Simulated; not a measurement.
# AuGd2Si4Al6, PBE: a self-consistent calculation at fixed positions

Program: an electronic-structure code (development build), plane waves with its own PAW datasets. The cell is strained, with displaced atoms. It was generated, and needn't be a real material.

## Input

Lengths are in Å, energies in eV and positions fractional. Keys for the starting density, mixing and convergence are left out.

```yaml
crystal:
  lattice:
    - [4.115459, 0.007116, 0.013405]
    - [-2.051567, 3.560908, 0.000764]
    - [-2.001526, 1.219422, 16.56912]
  atoms:
    - { symbol: Au, position: [0.994911, 0.980261, 0.998905] }
    - { symbol: Gd, position: [0.448294, 0.561906, 0.305934] }
    - { symbol: Gd, position: [0.559217, 0.457183, 0.685888] }
    - { symbol: Si, position: [0.167904, 0.862429, 0.419576] }
    - { symbol: Si, position: [0.855015, 0.140091, 0.59637] }
    - { symbol: Si, position: [0.671896, 0.189609, 0.205729] }
    - { symbol: Si, position: [0.224775, 0.745241, 0.803423] }
    - { symbol: Al, position: [0.816932, 0.193245, 0.438946] }
    - { symbol: Al, position: [0.215365, 0.871048, 0.554805] }
    - { symbol: Al, position: [0.701805, 0.285899, 0.043556] }
    - { symbol: Al, position: [0.292296, 0.602892, 0.951286] }
    - { symbol: Al, position: [0.977676, 0.924705, 0.146963] }
    - { symbol: Al, position: [0.954761, 0.060862, 0.837751] }
kpoints:
  mp_grid: { grid: [5, 5, 1], shift: [0.0, 0.5, 0.5] }
magnetization:
  spin_polarized: false
scf:
  occupations: { method: fermi_dirac }
  lower_state_search: "off"
hamiltonian:
  pseudopotentials: { kind: paw }
  xc: pbe
basis:
  ecutwfc: 420
```

## Result

- Free energy: -37571.1036 eV per cell, -2890.0849 eV per atom (its zero depends on the PAW datasets)
- Energy extrapolated to zero smearing: -37570.2384 eV per cell
- Valence electrons: 89
- k-points at the start of the run: 13
- Spin: not polarised

Electrons near each atom are the smooth valence density's integral over a sphere (radii in Å: Au 1.40, Gd 1.40, Si 1.40, Al 1.40). The spheres may overlap, only waves up to 11 Å⁻¹ are summed, and the values aren't ionic charges.

| Atom | Electrons |
|---|---|
| Au 1 | 18.44 |
| Gd 2 | 15.93 |
| Gd 3 | 15.96 |
| Si 4 | 3.76 |
| Si 5 | 3.66 |
| Si 6 | 3.49 |
| Si 7 | 3.59 |
| Al 8 | 2.36 |
| Al 9 | 2.46 |
| Al 10 | 2.49 |
| Al 11 | 2.54 |
| Al 12 | 2.26 |
| Al 13 | 2.29 |

Long-wave Fourier components of the smooth valence density, as its integral over the cell times exp(-iG·r), in electrons:

| h k l | d, Å | Re | Im |
|---|---|---|---|
| 0 0 1 | 16.573 | 4.83 | 0.20 |
| 0 0 2 | 8.287 | -2.93 | -0.88 |
| 0 0 3 | 5.524 | 36.4 | 2.24 |
| 0 0 4 | 4.143 | 14.5 | 0.68 |
| 1 0 0 | 3.562 | -6.07 | 0.94 |
| 0 1 0 | 3.554 | -4.95 | 2.69 |
| 1 -1 -1 | 3.549 | -4.69 | -1.17 |
| 0 1 1 | 3.530 | 24.1 | 0.55 |
| 1 0 -1 | 3.529 | 24.9 | -1.30 |
| 1 -1 0 | 3.525 | 26.8 | -0.34 |
| 1 0 1 | 3.438 | 14.5 | 1.94 |
| 0 1 -1 | 3.422 | 13.5 | 1.91 |
| 1 -1 -2 | 3.418 | 9.07 | -0.86 |
| 0 1 2 | 3.360 | 20.4 | 0.70 |

This state isn't known to be the ground state.
